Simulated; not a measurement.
# Sc2Ce2Si2, LDA with spin-orbit coupling: a self-consistent calculation at fixed positions

Program: an electronic-structure code (development build), plane waves with its own PAW datasets. The cell is strained, with displaced atoms. It was generated, and needn't be a real material.

## Input

Lengths are in Å, energies in eV and positions fractional. Keys for the starting density, mixing and convergence are left out.

```yaml
crystal:
  lattice:
    - [-0.127233, 4.27269, -0.018255]
    - [4.388588, -0.127233, -0.062343]
    - [2.245202, 2.106263, -7.759748]
  atoms:
    - { symbol: Sc, position: [0.51869, 0.002721, 0.996632] }
    - { symbol: Sc, position: [0.992715, 0.485295, 0.995921] }
    - { symbol: Ce, position: [0.316188, 0.318511, 0.336128], spin: 1, spin_axis: [0.26895, 0.2523, -0.92952] }
    - { symbol: Ce, position: [0.650439, 0.684571, 0.65445], spin: 1, spin_axis: [0.26895, 0.2523, -0.92952] }
    - { symbol: Si, position: [0.135694, 0.118976, 0.755131] }
    - { symbol: Si, position: [0.884103, 0.873154, 0.235527] }
kpoints:
  mp_grid: { grid: [5, 4, 3], shift: [0.5, 0.0, 0.5] }
magnetization:
  noncollinear: true
  spin_orbit: true
scf:
  occupations: { method: gaussian, width: 0.0177 }
hamiltonian:
  pseudopotentials: { kind: paw_fr }
  xc: lda
basis:
  ecutwfc: 420
```

## Result

- Free energy: -18204.5802 eV per cell, -3034.0967 eV per atom (its zero depends on the PAW datasets)
- Energy extrapolated to zero smearing: -18204.5791 eV per cell
- Valence electrons: 54
- k-points at the start of the run: 60
- Spin: spinor wavefunctions
- Total spin moment of the cell: about (-0.4, -0.7, 0.0) μB

Electrons near each atom are the smooth valence density's integral over a sphere (radii in Å: Sc 1.40, Ce 1.40, Si 1.40). The spheres may overlap, only waves up to 11 Å⁻¹ are summed, and the values aren't ionic charges. The spin moments are the program's own, under a smooth weight round each atom that overlaps its neighbours', so an atom can show some of a neighbour's spin and they needn't add up to the total.

| Atom | Electrons | Spin moment (x, y, z), μB |
|---|---|---|
| Sc 1 | 9.67 | -0.01, -0.02, 0.00 |
| Sc 2 | 9.66 | -0.01, -0.02, 0.00 |
| Ce 3 | 9.31 | -0.14, -0.27, 0.22 |
| Ce 4 | 9.31 | -0.13, -0.26, -0.21 |
| Si 5 | 3.32 | 0.00, 0.00, 0.00 |
| Si 6 | 3.32 | 0.00, 0.01, 0.00 |

Long-wave Fourier components of the smooth valence density, as its integral over the cell times exp(-iG·r), in electrons:

| h k l | d, Å | Re | Im |
|---|---|---|---|
| 0 0 1 | 7.717 | 9.30 | 0.15 |
| 0 1 1 | 4.248 | -4.53 | -0.91 |
| 0 1 0 | 4.183 | -2.65 | -0.75 |
| 1 0 1 | 4.123 | -3.16 | 0.35 |
| 1 0 0 | 4.102 | -3.88 | 0.37 |
| 0 0 2 | 3.858 | 5.94 | 0.16 |
| 0 1 2 | 3.385 | 9.06 | -0.45 |
| 1 0 2 | 3.300 | 8.58 | 2.93 |
| 0 1 -1 | 3.288 | 8.51 | -1.12 |
| 1 0 -1 | 3.268 | 8.53 | 2.05 |
| 1 -1 0 | 3.151 | -0.82 | 1.85 |
| 1 1 1 | 2.971 | -1.44 | 0.76 |
| 1 -1 -1 | 2.932 | -16.1 | 0.89 |
| 1 -1 1 | 2.903 | -17.3 | -0.12 |

This state isn't known to be the ground state. An open f shell has many self-consistent states, and a run often ends in a higher one.
